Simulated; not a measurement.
# YS2, PBE: a self-consistent calculation at fixed positions

Program: an electronic-structure code (development build), plane waves with its own PAW datasets. The system is an isolated atom, molecule or cluster in a periodic box.

## Input

Lengths are in Å, energies in eV and positions fractional. Keys for the starting density, mixing and convergence are left out.

```yaml
crystal:
  lattice:
    - [13.057542, 0.0, 0.0]
    - [0.0, 13.714089, 0.0]
    - [0.0, 0.0, 15.14045]
  atoms:
    - { symbol: "Y", position: [0.563348169, 0.557467742, 0.453278112] }
    - { symbol: S, position: [0.436651831, 0.415747582, 0.376580581] }
    - { symbol: S, position: [0.521377254, 0.584252418, 0.623419419] }
kpoints:
  mp_grid: { grid: [1, 1, 1], shift: [0.0, 0.0, 0.0] }
magnetization:
  spin_polarized: true
scf:
  occupations: { method: gaussian, width: 0.055 }
hamiltonian:
  pseudopotentials: { kind: paw }
  xc: pbe
basis:
  ecutwfc: 420
```

## Result

- Free energy: -5650.9117 eV per cell, -1883.6372 eV per atom (its zero depends on the PAW datasets)
- Energy extrapolated to zero smearing: -5650.9117 eV per cell
- Valence electrons: 23
- k-points at the start of the run: 1
- Spin: collinear
- Total spin moment of the cell: about 1.0 μB

Electrons near each atom are the smooth valence density's integral over a sphere (radii in Å: Y 1.40, S 1.32). The spheres may overlap, only waves up to 11 Å⁻¹ are summed, and the values aren't ionic charges. The spin moments are the program's own, from other spheres that don't overlap.

| Atom | Electrons | Spin moment, μB |
|---|---|---|
| Y 1 | 8.74 | -0.06 |
| S 2 | 4.97 | 0.50 |
| S 3 | 5.03 | 0.28 |

Long-wave Fourier components of the smooth valence density, as its integral over the cell times exp(-iG·r), in electrons:

| h k l | d, Å | Re | Im |
|---|---|---|---|
| 0 0 1 | 15.140 | -18.3 | -2.71 |
| 0 1 0 | 13.714 | -19.8 | 3.38 |
| 1 0 0 | 13.057 | -20.7 | 2.11 |
| 0 1 1 | 10.164 | 12.5 | -0.67 |
| 0 1 -1 | 10.164 | 19.1 | -5.65 |
| 1 0 1 | 9.888 | 15.3 | -0.18 |
| 1 0 -1 | 9.888 | 17.7 | -4.48 |
| 1 1 0 | 9.457 | 15.1 | -5.21 |
| 1 -1 0 | 9.457 | 20.6 | 1.18 |
| 1 1 1 | 8.021 | -8.13 | 3.91 |
| 1 1 -1 | 8.021 | -16.0 | 6.34 |
| 1 -1 1 | 8.021 | -18.6 | -3.56 |
| 1 -1 -1 | 8.021 | -14.3 | 2.04 |
| 0 0 2 | 7.570 | 7.74 | 4.71 |

This state isn't known to be the ground state.
